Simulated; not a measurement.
# Co3YB2, r2SCAN: a self-consistent calculation at fixed positions

Program: an electronic-structure code (development build), plane waves with its own PAW datasets. The cell is strained, with displaced atoms. It was generated, and needn't be a real material.

## Input

Lengths are in Å, energies in eV and positions fractional. Keys for the starting density, mixing and convergence are left out.

```yaml
crystal:
  lattice:
    - [2.471596, 4.490411, -0.024583]
    - [-2.720804, 4.634292, -0.019356]
    - [-0.003141, -0.015243, 3.028204]
  atoms:
    - { symbol: Co, position: [0.522854, 0.490673, 0.498434] }
    - { symbol: Co, position: [0.505911, 0.990816, 0.499356] }
    - { symbol: Co, position: [0.993568, 0.509728, 0.508758] }
    - { symbol: "Y", position: [0.999736, 0.999492, 0.986202] }
    - { symbol: B, position: [0.328642, 0.3473, 0.000287] }
    - { symbol: B, position: [0.658986, 0.6822, 0.014304] }
kpoints:
  mp_grid: { grid: [4, 4, 6], shift: [0.5, 0.0, 0.0] }
magnetization:
  spin_polarized: false
scf:
  occupations: { method: fermi_dirac }
  lower_state_search: "off"
hamiltonian:
  pseudopotentials: { kind: paw }
  xc: r2scan
basis:
  ecutwfc: 500
```

## Result

- Free energy: -19569.1736 eV per cell, -3261.5289 eV per atom (its zero depends on the PAW datasets)
- Energy extrapolated to zero smearing: -19569.1157 eV per cell
- Valence electrons: 68
- k-points at the start of the run: 48
- Spin: not polarised

Electrons near each atom are the smooth valence density's integral over a sphere (radii in Å: Co 1.39, Y 1.40, B 1.15). The spheres may overlap, only waves up to 11 Å⁻¹ are summed, and the values aren't ionic charges.

| Atom | Electrons |
|---|---|
| Co 1 | 17.08 |
| Co 2 | 17.07 |
| Co 3 | 17.16 |
| Y 4 | 8.96 |
| B 5 | 2.77 |
| B 6 | 2.90 |

Long-wave Fourier components of the smooth valence density, as its integral over the cell times exp(-iG·r), in electrons:

| h k l | d, Å | Re | Im |
|---|---|---|---|
| 0 1 0 | 4.618 | -9.26 | 1.13 |
| 1 1 0 | 4.557 | -9.34 | -1.11 |
| 1 0 0 | 4.405 | -9.16 | 3.18 |
| 0 0 1 | 3.028 | -30.0 | 0.84 |
| 1 2 0 | 2.687 | -5.25 | -1.91 |
| 1 -1 0 | 2.593 | -5.49 | -2.10 |
| 2 1 0 | 2.561 | -5.08 | 2.21 |
| 0 1 -1 | 2.536 | 14.6 | -0.42 |
| 1 1 -1 | 2.534 | 14.8 | 1.32 |
| 0 1 1 | 2.529 | 14.7 | -0.74 |
| 1 1 1 | 2.511 | 14.5 | 0.75 |
| 1 0 -1 | 2.503 | 14.3 | -3.75 |
| 1 0 1 | 2.487 | 14.4 | -1.33 |
| 0 2 0 | 2.309 | 34.7 | 1.36 |

This state isn't known to be the ground state.
